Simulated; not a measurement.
# K2PtS2, PBE: a self-consistent calculation at fixed positions

Program: an electronic-structure code (development build), plane waves with its own PAW datasets. The cell is a known structure type with other elements put in, at an estimated volume, with no exact symmetry. It was generated, and needn't be a real material.

## Input

Lengths are in Å, energies in eV and positions fractional. Keys for the starting density, mixing and convergence are left out.

```yaml
crystal:
  lattice:
    - [-0.05024668, 0.00356209, 3.69649275]
    - [4.76722134, -3.5755393, 1.77915993]
    - [4.80338638, 3.55690221, -1.91030647]
  atoms:
    - { symbol: K, position: [0.537791, 0.667652, 0.71969] }
    - { symbol: K, position: [0.549305, 0.340585, 0.312714] }
    - { symbol: Pt, position: [0.047758, 0.984739, 0.005826] }
    - { symbol: S, position: [0.697251, 0.819992, 0.238362] }
    - { symbol: S, position: [0.364501, 0.209414, 0.805791] }
kpoints:
  mp_grid: { grid: [6, 3, 3], shift: [0.5, 0.5, 0.0] }
magnetization:
  spin_polarized: false
scf:
  occupations: { method: fermi_dirac }
  lower_state_search: "off"
hamiltonian:
  pseudopotentials: { kind: paw }
  xc: pbe
basis:
  ecutwfc: 420
```

## Result

- Free energy: -17406.9960 eV per cell, -3481.3992 eV per atom (its zero depends on the PAW datasets)
- Energy extrapolated to zero smearing: -17406.9952 eV per cell
- Valence electrons: 48
- k-points at the start of the run: 27
- Spin: not polarised

Electrons near each atom are the smooth valence density's integral over a sphere (radii in Å: K 1.40, Pt 1.40, S 1.32). The spheres may overlap, only waves up to 11 Å⁻¹ are summed, and the values aren't ionic charges.

| Atom | Electrons |
|---|---|
| K 1 | 7.85 |
| K 2 | 7.84 |
| Pt 3 | 17.19 |
| S 4 | 5.51 |
| S 5 | 5.43 |

Long-wave Fourier components of the smooth valence density, as the integral over the cell of the density times exp(-iG·r), in electrons:

| h k l | d, Å | Re | Im |
|---|---|---|---|
| 0 1 0 | 5.731 | 11.2 | 1.38 |
| 0 0 1 | 5.710 | 13.3 | -0.41 |
| 0 1 1 | 4.784 | 14.0 | 0.06 |
| 0 1 -1 | 3.568 | 17.7 | 2.24 |
| 1 0 -1 | 3.479 | 8.30 | -3.38 |
| 1 1 0 | 3.416 | 11.6 | -2.41 |
| 1 0 0 | 3.284 | -2.20 | 0.04 |
| 1 1 -1 | 3.279 | 1.28 | 0.12 |
| 0 2 1 | 2.916 | 21.8 | -0.57 |
| 0 1 2 | 2.908 | 19.3 | -1.96 |
| 0 2 0 | 2.865 | 1.99 | 2.87 |
| 0 0 2 | 2.855 | -1.79 | 2.07 |
| 1 -1 -1 | 2.741 | 13.1 | -4.56 |
| 1 0 -2 | 2.733 | 18.1 | -2.76 |

This state isn't known to be the ground state.
